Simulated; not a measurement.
# Nd6Si10, a composed functional: a self-consistent calculation at fixed positions

Program: an electronic-structure code (development build), plane waves with its own PAW datasets. The cell is a known structure type with other elements put in, at an estimated volume. It was generated, and needn't be a real material.

## Input

Lengths are in Å, energies in eV and positions fractional. Keys for the starting density, mixing and convergence are left out.

```yaml
crystal:
  lattice:
    - [6.888659, 0.0, 0.0]
    - [-3.444329, 5.965757, 0.0]
    - [0.0, 0.0, 8.447905]
  atoms:
    - { symbol: Nd, position: [0.3313, 0.0, 0.0] }
    - { symbol: Nd, position: [0.6687, 0.6687, 0.5] }
    - { symbol: Nd, position: [0.0, 0.3313, 0.0] }
    - { symbol: Nd, position: [0.3313, 0.0, 0.5] }
    - { symbol: Nd, position: [0.6687, 0.6687, 0.0] }
    - { symbol: Nd, position: [0.0, 0.3313, 0.5] }
    - { symbol: Si, position: [0.3946, 0.3318, 0.25] }
    - { symbol: Si, position: [0.9372, 0.6054, 0.25] }
    - { symbol: Si, position: [0.6682, 0.0628, 0.25] }
    - { symbol: Si, position: [0.3318, 0.3946, 0.75] }
    - { symbol: Si, position: [0.6054, 0.9372, 0.75] }
    - { symbol: Si, position: [0.0628, 0.6682, 0.75] }
    - { symbol: Si, position: [0.3333, 0.6667, 0.25] }
    - { symbol: Si, position: [0.6667, 0.3333, 0.75] }
    - { symbol: Si, position: [0.0, 0.0, 0.25] }
    - { symbol: Si, position: [0.0, 0.0, 0.75] }
kpoints:
  mp_grid: { grid: [3, 3, 2], shift: [0.0, 0.0, 0.0] }
magnetization:
  spin_polarized: false
scf:
  occupations: { method: fermi_dirac }
  lower_state_search: "off"
hamiltonian:
  pseudopotentials: { kind: paw }
  xc: { exchange: { rpbe: 0.4, pbe: 0.6 }, correlation: pbe }
basis:
  ecutwfc: 420
```

## Result

- Free energy: -50381.6338 eV per cell, -3148.8521 eV per atom (its zero depends on the PAW datasets)
- Energy extrapolated to zero smearing: -50379.9721 eV per cell
- Valence electrons: 124
- k-points at the start of the run: 8
- Spin: not polarised

Electrons near each atom are the smooth valence density's integral over a sphere (radii in Å: Nd 1.40, Si 1.40). The spheres may overlap, only waves up to 11 Å⁻¹ are summed, and the values aren't ionic charges.

| Atom | Electrons |
|---|---|
| Nd 1 | 11.56 |
| Nd 2 | 11.56 |
| Nd 3 | 11.56 |
| Nd 4 | 11.56 |
| Nd 5 | 11.56 |
| Nd 6 | 11.56 |
| Si 7 | 3.28 |
| Si 8 | 3.28 |
| Si 9 | 3.28 |
| Si 10 | 3.28 |
| Si 11 | 3.28 |
| Si 12 | 3.28 |
| Si 13 | 3.36 |
| Si 14 | 3.36 |
| Si 15 | 3.38 |
| Si 16 | 3.38 |

Long-wave Fourier components of the smooth valence density, as its integral over the cell times exp(-iG·r), in electrons:

| h k l | d, Å | Re | Im |
|---|---|---|---|
| 1 0 0 | 5.966 | 1.31 | 0.00 |
| 0 1 0 | 5.966 | 1.31 | 0.00 |
| 1 -1 0 | 5.966 | 1.31 | 0.00 |
| 0 1 1 | 4.873 | 1.08 | 0.00 |
| 0 1 -1 | 4.873 | -1.08 | 0.00 |
| 1 0 1 | 4.873 | -1.08 | 0.00 |
| 1 0 -1 | 4.873 | 1.08 | 0.00 |
| 1 -1 1 | 4.873 | 1.08 | 0.00 |
| 1 -1 -1 | 4.873 | -1.08 | 0.00 |
| 0 0 2 | 4.224 | 34.1 | 0.00 |
| 1 0 2 | 3.447 | -0.07 | 0.00 |
| 1 0 -2 | 3.447 | -0.07 | 0.00 |
| 0 1 2 | 3.447 | -0.07 | 0.00 |
| 0 1 -2 | 3.447 | -0.07 | 0.00 |

This state isn't known to be the ground state.
